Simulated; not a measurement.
# Se4Fe3, a composed functional: a self-consistent calculation at fixed positions

Program: an electronic-structure code (development build), plane waves with its own PAW datasets. The cell matches entry 1527086 of the Crystallography Open Database, at 0.976 times its volume per atom.

## Input

Lengths are in Å, energies in eV and positions fractional. Keys for the starting density, mixing and convergence are left out.

```yaml
crystal:
  lattice:
    - [0.0, 3.512586, 0.0]
    - [2.90266, -1.756293, 5.592462]
    - [6.158186, 0.0, 0.0]
  atoms:
    - { symbol: Se, position: [0.3889, 0.7778, 0.9477] }
    - { symbol: Se, position: [0.6111, 0.2222, 0.0523] }
    - { symbol: Fe, position: [0.2429, 0.4858, 0.8002] }
    - { symbol: Fe, position: [0.7571, 0.5142, 0.1998] }
    - { symbol: Se, position: [0.8623, 0.7246, 0.4747] }
    - { symbol: Se, position: [0.1377, 0.2754, 0.5253] }
    - { symbol: Fe, position: [0.5, 0.0, 0.5] }
kpoints:
  mp_grid: { grid: [5, 3, 4], shift: [0.0, 0.0, 0.0] }
magnetization:
  spin_polarized: false
scf:
  occupations: { method: tetrahedron }
  lower_state_search: "off"
hamiltonian:
  pseudopotentials: { kind: paw }
  xc:
    exchange: { pbe: { weight: 1.0, kappa: 1.227, mu: 0.27 } }
    correlation: lyp
basis:
  ecutwfc: 420
```

## Result

- Free energy: -35512.2957 eV per cell, -5073.1851 eV per atom (its zero depends on the PAW datasets)
- Valence electrons: 112
- k-points at the start of the run: 31
- Spin: not polarised

Electrons near each atom are the smooth valence density's integral over a sphere (radii in Å: Se 1.40, Fe 1.40). The spheres may overlap, only waves up to 11 Å⁻¹ are summed, and the values aren't ionic charges.

| Atom | Electrons |
|---|---|
| Se 1 | 15.20 |
| Se 2 | 15.20 |
| Fe 3 | 15.80 |
| Fe 4 | 15.80 |
| Se 5 | 15.12 |
| Se 6 | 15.12 |
| Fe 7 | 15.76 |

Long-wave Fourier components of the smooth valence density, as its integral over the cell times exp(-iG·r), in electrons:

| h k l | d, Å | Re | Im |
|---|---|---|---|
| 0 1 0 | 5.593 | -13.8 | 0.00 |
| 0 0 1 | 5.466 | -6.54 | 0.00 |
| 0 1 1 | 5.322 | -16.1 | 0.00 |
| 1 0 0 | 3.351 | -13.8 | 0.00 |
| 1 -1 0 | 3.351 | -13.8 | 0.00 |
| 0 1 -1 | 3.234 | -10.4 | 0.00 |
| 0 2 1 | 3.145 | -11.1 | 0.00 |
| 0 1 2 | 3.078 | 11.1 | 0.00 |
| 1 0 1 | 3.051 | 11.0 | 0.00 |
| 1 -1 -1 | 3.051 | 11.0 | 0.00 |
| 0 2 0 | 2.796 | -6.52 | 0.00 |
| 0 0 2 | 2.733 | 28.9 | 0.00 |
| 1 0 -1 | 2.696 | -43.6 | 0.00 |
| 1 -1 1 | 2.696 | -43.6 | 0.00 |

This state isn't known to be the ground state.
